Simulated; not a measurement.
# F6Cs2MnNa, PBE: a self-consistent calculation at fixed positions

Program: an electronic-structure code (development build), plane waves with its own PAW datasets. The cell is a known structure type with other elements put in, then strained and with its atoms displaced. It was generated, and needn't be a real material.

## Input

Lengths are in Å, energies in eV and positions fractional. Keys for the starting density, mixing and convergence are left out.

```yaml
crystal:
  lattice:
    - [-0.177946, 6.184709, 0.065853]
    - [5.968627, -0.177946, -0.013801]
    - [2.905457, 2.955109, -4.415163]
  atoms:
    - { symbol: F, position: [0.226186, 0.238451, 0.57323] }
    - { symbol: F, position: [0.806793, 0.781948, 0.415719] }
    - { symbol: F, position: [0.208141, 0.204905, 0.029153] }
    - { symbol: F, position: [0.197477, 0.802973, 0.014589] }
    - { symbol: F, position: [0.792381, 0.811044, 0.965241] }
    - { symbol: F, position: [0.777312, 0.201878, 0.008283] }
    - { symbol: Cs, position: [0.239223, 0.761866, 0.533379] }
    - { symbol: Cs, position: [0.765752, 0.288179, 0.499979] }
    - { symbol: Mn, position: [0.975931, 0.01613, 0.017983] }
    - { symbol: Na, position: [0.496143, 0.513892, 0.992411] }
kpoints:
  mp_grid: { grid: [4, 4, 4], shift: [0.5, 0.0, 0.0] }
magnetization:
  spin_polarized: false
scf:
  occupations: { method: fermi_dirac }
  lower_state_search: "off"
hamiltonian:
  pseudopotentials: { kind: paw }
  xc: pbe
basis:
  ecutwfc: 420
```

## Result

- Free energy: -21584.5931 eV per cell, -2158.4593 eV per atom (its zero depends on the PAW datasets)
- Energy extrapolated to zero smearing: -21584.4049 eV per cell
- Valence electrons: 84
- k-points at the start of the run: 32
- Spin: not polarised

Electrons near each atom are the smooth valence density's integral over a sphere (radii in Å: F 0.96, Cs 1.40, Mn 1.40, Na 1.40). The spheres may overlap, only waves up to 11 Å⁻¹ are summed, and the values aren't ionic charges.

| Atom | Electrons |
|---|---|
| F 1 | 6.70 |
| F 2 | 6.76 |
| F 3 | 6.75 |
| F 4 | 6.72 |
| F 5 | 6.74 |
| F 6 | 6.80 |
| Cs 7 | 6.72 |
| Cs 8 | 6.73 |
| Mn 9 | 16.53 |
| Na 10 | 8.21 |

Long-wave Fourier components of the smooth valence density, as its integral over the cell times exp(-iG·r), in electrons:

| h k l | d, Å | Re | Im |
|---|---|---|---|
| 1 0 0 | 5.122 | 15.8 | 1.52 |
| 1 0 1 | 5.020 | 12.2 | -0.29 |
| 0 1 1 | 4.958 | 15.0 | -2.75 |
| 0 1 0 | 4.941 | 14.0 | -0.83 |
| 0 0 1 | 4.440 | 23.1 | -1.01 |
| 1 -1 0 | 4.420 | 23.5 | 1.51 |
| 1 1 1 | 4.169 | 23.0 | 0.46 |
| 1 -1 -1 | 3.161 | 15.7 | 5.28 |
| 1 -1 1 | 3.105 | 14.2 | 3.29 |
| 2 0 1 | 3.088 | 13.7 | -1.18 |
| 1 1 0 | 3.057 | 14.8 | 1.96 |
| 1 1 2 | 3.022 | 13.4 | -3.66 |
| 0 2 1 | 2.981 | 13.9 | -5.70 |
| 2 -1 0 | 2.695 | 0.39 | 1.15 |

This state isn't known to be the ground state.
